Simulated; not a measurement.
# BrH3Ba2, PBE: a self-consistent calculation at fixed positions

Program: an electronic-structure code (development build), plane waves with its own PAW datasets. The cell matches entry 7222777 of the Crystallography Open Database, at 1.011 times its volume per atom.

## Input

Lengths are in Å, energies in eV and positions fractional. Keys for the starting density, mixing and convergence are left out.

```yaml
crystal:
  lattice:
    - [2.232911, 3.867514, 0.0]
    - [-2.232911, 3.867514, 0.0]
    - [0.0, 0.0, 7.572986]
  atoms:
    - { symbol: Br, position: [0.0, 0.0, 0.5], spin: 0.1667 }
    - { symbol: H, position: [0.3333, 0.3334, 0.1455], spin: 0.1667 }
    - { symbol: H, position: [0.6667, 0.6666, 0.8545], spin: 0.1667 }
    - { symbol: H, position: [0.0, 0.0, 0.0], spin: 0.1667 }
    - { symbol: Ba, position: [0.3333, 0.3334, 0.80057], spin: 0.1667 }
    - { symbol: Ba, position: [0.6667, 0.6666, 0.19943], spin: 0.1667 }
kpoints:
  mp_grid: { grid: [5, 5, 3], shift: [0.0, 0.0, 0.0] }
magnetization:
  spin_polarized: true
scf:
  occupations: { method: fermi_dirac, width: 0.0404 }
hamiltonian:
  pseudopotentials: { kind: paw }
  xc: pbe
basis:
  ecutwfc: 420
total_charge: -1.0
```

## Result

- Free energy: -14727.0909 eV per cell, -2454.5151 eV per atom (its zero depends on the PAW datasets)
- Energy extrapolated to zero smearing: -14727.0787 eV per cell
- Valence electrons: 31
- k-points at the start of the run: 24
- Spin: collinear, with every site's spin moment under 0.01 μB

Electrons near each atom are the smooth valence density's integral over a sphere (radii in Å: Br 1.40, H 0.66, Ba 1.40). The spheres may overlap, only waves up to 11 Å⁻¹ are summed, and the values aren't ionic charges.

| Atom | Electrons |
|---|---|
| Br 1 | 6.15 |
| H 2 | 0.65 |
| H 3 | 0.65 |
| H 4 | 0.60 |
| Ba 5 | 7.45 |
| Ba 6 | 7.45 |

Long-wave Fourier components of the smooth valence density, as its integral over the cell times exp(-iG·r), in electrons:

| h k l | d, Å | Re | Im |
|---|---|---|---|
| 0 0 1 | 7.573 | 1.25 | 0.00 |
| 0 1 0 | 3.868 | -0.92 | 0.00 |
| 1 0 0 | 3.868 | -0.92 | 0.00 |
| 1 1 0 | 3.868 | -0.92 | 0.00 |
| 0 0 2 | 3.787 | -3.32 | 0.00 |
| 0 1 1 | 3.444 | 1.23 | 0.00 |
| 0 1 -1 | 3.444 | -10.4 | 0.00 |
| 1 0 1 | 3.444 | 1.24 | 0.00 |
| 1 0 -1 | 3.444 | -10.4 | 0.00 |
| 1 1 1 | 3.444 | -10.4 | 0.00 |
| 1 1 -1 | 3.444 | 1.24 | 0.00 |
| 0 1 2 | 2.706 | 7.06 | 0.00 |
| 0 1 -2 | 2.706 | 3.84 | 0.00 |
| 1 0 2 | 2.706 | 7.06 | 0.00 |

This state isn't known to be the ground state.
